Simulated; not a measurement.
# NbRh3, a composed functional: a self-consistent calculation at fixed positions

Program: an electronic-structure code (development build), plane waves with its own PAW datasets. The cell is a known structure type with other elements put in, at an estimated volume. It was generated, and needn't be a real material.

## Input

Lengths are in Å, energies in eV and positions fractional. Keys for the starting density, mixing and convergence are left out.

```yaml
crystal:
  lattice:
    - [0.0, 3.853204, 0.0]
    - [3.853204, 0.0, 0.0]
    - [1.926602, 1.926602, -3.94368]
  atoms:
    - { symbol: Nb, position: [0.0, 0.0, 0.0] }
    - { symbol: Rh, position: [0.5, 0.5, 0.0] }
    - { symbol: Rh, position: [0.75, 0.25, 0.5] }
    - { symbol: Rh, position: [0.25, 0.75, 0.5] }
kpoints:
  mp_grid: { grid: [5, 5, 5], shift: [0.0, 0.0, 0.0] }
magnetization:
  spin_polarized: false
scf:
  occupations: { method: fermi_dirac, width: 0.0431 }
  lower_state_search: "off"
hamiltonian:
  pseudopotentials: { kind: paw }
  xc: { exchange: r2scan, correlation: pbesol }
basis:
  ecutwfc: 500
```

## Result

- Free energy: -23842.0115 eV per cell, -5960.5029 eV per atom (its zero depends on the PAW datasets)
- Energy extrapolated to zero smearing: -23841.9988 eV per cell
- Valence electrons: 64
- k-points at the start of the run: 18
- Spin: not polarised

Electrons near each atom are the smooth valence density's integral over a sphere (radii in Å: Nb 1.40, Rh 1.40). The spheres may overlap, only waves up to 11 Å⁻¹ are summed, and the values aren't ionic charges.

| Atom | Electrons |
|---|---|
| Nb 1 | 11.42 |
| Rh 2 | 16.49 |
| Rh 3 | 16.51 |
| Rh 4 | 16.51 |

Long-wave Fourier components of the smooth valence density, as the integral over the cell of the density times exp(-iG·r), in electrons:

| h k l | d, Å | Re | Im |
|---|---|---|---|
| 0 0 1 | 3.944 | -4.29 | 0.00 |
| 0 1 0 | 3.462 | -4.14 | 0.00 |
| 0 1 1 | 3.462 | -4.14 | 0.00 |
| 1 0 0 | 3.462 | -4.14 | 0.00 |
| 1 0 1 | 3.462 | -4.14 | 0.00 |
| 1 1 1 | 2.725 | -3.81 | 0.00 |
| 1 -1 0 | 2.725 | -3.81 | 0.00 |
| 1 1 0 | 2.242 | 28.0 | 0.00 |
| 1 1 2 | 2.242 | 28.0 | 0.00 |
| 1 -1 1 | 2.242 | 28.0 | 0.00 |
| 1 -1 -1 | 2.242 | 28.0 | 0.00 |
| 0 1 2 | 2.172 | -3.30 | 0.00 |
| 0 1 -1 | 2.172 | -3.30 | 0.00 |
| 1 0 2 | 2.172 | -3.30 | 0.00 |

This state isn't known to be the ground state.
